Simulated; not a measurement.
# In2Zn2Rb2Sn2Lu2Au2, r2SCAN: a self-consistent calculation at fixed positions

Program: an electronic-structure code (development build), plane waves with its own PAW datasets. The cell is a stack of two films. It was generated, and needn't be a real material.

## Input

Lengths are in Å, energies in eV and positions fractional. Keys for the starting density, mixing and convergence are left out.

```yaml
crystal:
  lattice:
    - [4.56904, 0.005384, -0.010674]
    - [-0.005384, -4.520282, 0.06226]
    - [-0.034994, -0.204108, 15.199651]
  atoms:
    - { symbol: In, position: [0.395016, 0.966382, 0.153092] }
    - { symbol: In, position: [0.896941, 0.475236, 0.482036] }
    - { symbol: Zn, position: [0.89442, 0.973051, 0.05199] }
    - { symbol: Zn, position: [0.408851, 0.479321, 0.047119] }
    - { symbol: Rb, position: [0.413582, 0.987599, 0.395667] }
    - { symbol: Rb, position: [0.90252, 0.470444, 0.242803] }
    - { symbol: Sn, position: [0.757791, 0.54749, 0.702894] }
    - { symbol: Sn, position: [0.244934, 0.04941, 0.926466] }
    - { symbol: Lu, position: [0.264803, 0.043028, 0.701328] }
    - { symbol: Lu, position: [0.759307, 0.5389, 0.930352] }
    - { symbol: Au, position: [0.769952, 0.035861, 0.586406] }
    - { symbol: Au, position: [0.273963, 0.548666, 0.819484] }
kpoints:
  mp_grid: { grid: [4, 4, 2], shift: [0.0, 0.0, 0.0] }
magnetization:
  spin_polarized: false
scf:
  occupations: { method: gaussian, width: 0.2232 }
  lower_state_search: "off"
hamiltonian:
  pseudopotentials: { kind: paw }
  xc: r2scan
basis:
  ecutwfc: 500
```

## Result

- Free energy: -92324.8551 eV per cell, -7693.7379 eV per atom (its zero depends on the PAW datasets)
- Energy extrapolated to zero smearing: -92324.8004 eV per cell
- Valence electrons: 184
- k-points at the start of the run: 20
- Spin: not polarised

Electrons near each atom are the smooth valence density's integral over a sphere (radii in Å: In 1.40, Zn 1.40, Rb 1.40, Sn 1.40, Lu 1.40, Au 1.40). The spheres may overlap, only waves up to 11 Å⁻¹ are summed, and the values aren't ionic charges.

| Atom | Electrons |
|---|---|
| In 1 | 11.52 |
| In 2 | 11.50 |
| Zn 3 | 11.36 |
| Zn 4 | 11.38 |
| Rb 5 | 7.50 |
| Rb 6 | 7.52 |
| Sn 7 | 12.33 |
| Sn 8 | 12.44 |
| Lu 9 | 22.83 |
| Lu 10 | 23.00 |
| Au 11 | 17.98 |
| Au 12 | 18.11 |

Long-wave Fourier components of the smooth valence density, as its integral over the cell times exp(-iG·r), in electrons:

| h k l | d, Å | Re | Im |
|---|---|---|---|
| 0 0 1 | 15.195 | 25.7 | 46.5 |
| 0 0 2 | 7.598 | 9.98 | -9.42 |
| 0 0 3 | 5.065 | 12.5 | 0.92 |
| 1 0 0 | 4.569 | -0.91 | 1.27 |
| 0 1 0 | 4.519 | 0.05 | 0.90 |
| 1 0 -1 | 4.381 | -18.1 | -14.9 |
| 1 0 1 | 4.370 | -0.57 | -11.1 |
| 0 1 1 | 4.364 | -20.4 | 4.68 |
| 0 1 -1 | 4.300 | -20.5 | 14.6 |
| 0 1 2 | 3.931 | -11.2 | -42.3 |
| 1 0 -2 | 3.924 | -0.13 | 31.6 |
| 1 0 2 | 3.908 | 15.2 | 35.9 |
| 0 1 -2 | 3.838 | 2.19 | 38.2 |
| 0 0 4 | 3.799 | 1.79 | 26.1 |

This state isn't known to be the ground state.
